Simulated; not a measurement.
# Br6Ru2, LDA with spin-orbit coupling: a self-consistent calculation at fixed positions

Program: an electronic-structure code (development build), plane waves with its own PAW datasets. The cell is a known structure type with other elements put in, at an estimated volume. It was generated, and needn't be a real material.

## Input

Lengths are in Å, energies in eV and positions fractional. Keys for the starting density, mixing and convergence are left out.

```yaml
crystal:
  lattice:
    - [6.474316, 0.0, 0.0]
    - [-3.237158, 5.606927, 0.0]
    - [0.0, 0.0, 5.975398]
  atoms:
    - { symbol: Br, position: [0.31, 0.0, 0.25] }
    - { symbol: Br, position: [0.31, 0.31, 0.75] }
    - { symbol: Br, position: [0.0, 0.31, 0.25] }
    - { symbol: Br, position: [0.69, 0.0, 0.75] }
    - { symbol: Br, position: [0.69, 0.69, 0.25] }
    - { symbol: Br, position: [0.0, 0.69, 0.75] }
    - { symbol: Ru, position: [0.0, 0.0, 0.0] }
    - { symbol: Ru, position: [0.0, 0.0, 0.5] }
kpoints:
  mp_grid: { grid: [3, 3, 3], shift: [0.0, 0.0, 0.0] }
magnetization:
  noncollinear: true
  spin_orbit: true
scf:
  occupations: { method: fermi_dirac, width: 0.0652 }
hamiltonian:
  pseudopotentials: { kind: paw_fr }
  xc: lda
basis:
  ecutwfc: 420
```

## Result

- Free energy: -27686.9384 eV per cell, -3460.8673 eV per atom (its zero depends on the PAW datasets)
- Energy extrapolated to zero smearing: -27686.8868 eV per cell
- Valence electrons: 74
- k-points at the start of the run: 6
- Spin: spinor wavefunctions, with every site's spin moment under 0.01 μB

Electrons near each atom are the smooth valence density's integral over a sphere (radii in Å: Br 1.40, Ru 1.40). The spheres may overlap, only waves up to 11 Å⁻¹ are summed, and the values aren't ionic charges.

| Atom | Electrons |
|---|---|
| Br 1 | 6.08 |
| Br 2 | 6.08 |
| Br 3 | 6.08 |
| Br 4 | 6.08 |
| Br 5 | 6.08 |
| Br 6 | 6.08 |
| Ru 7 | 15.16 |
| Ru 8 | 15.16 |

Long-wave Fourier components of the smooth valence density, as its integral over the cell times exp(-iG·r), in electrons:

| h k l | d, Å | Re | Im |
|---|---|---|---|
| 1 0 0 | 5.607 | 29.9 | 0.00 |
| 0 1 0 | 5.607 | 29.9 | 0.00 |
| 1 -1 0 | 5.607 | 29.9 | 0.00 |
| 1 1 0 | 3.237 | 11.1 | 0.00 |
| 2 -1 0 | 3.237 | 11.1 | 0.00 |
| 1 -2 0 | 3.237 | 11.1 | 0.00 |
| 0 0 2 | 2.988 | 2.22 | 0.00 |
| 1 1 1 | 2.846 | -12.8 | 0.00 |
| 1 1 -1 | 2.846 | 12.8 | 0.00 |
| 2 -1 1 | 2.846 | 12.8 | 0.00 |
| 2 -1 -1 | 2.846 | -12.8 | 0.00 |
| 1 -2 1 | 2.846 | -12.8 | 0.00 |
| 1 -2 -1 | 2.846 | 12.8 | 0.00 |
| 2 0 0 | 2.804 | 15.3 | 0.00 |

This state isn't known to be the ground state.
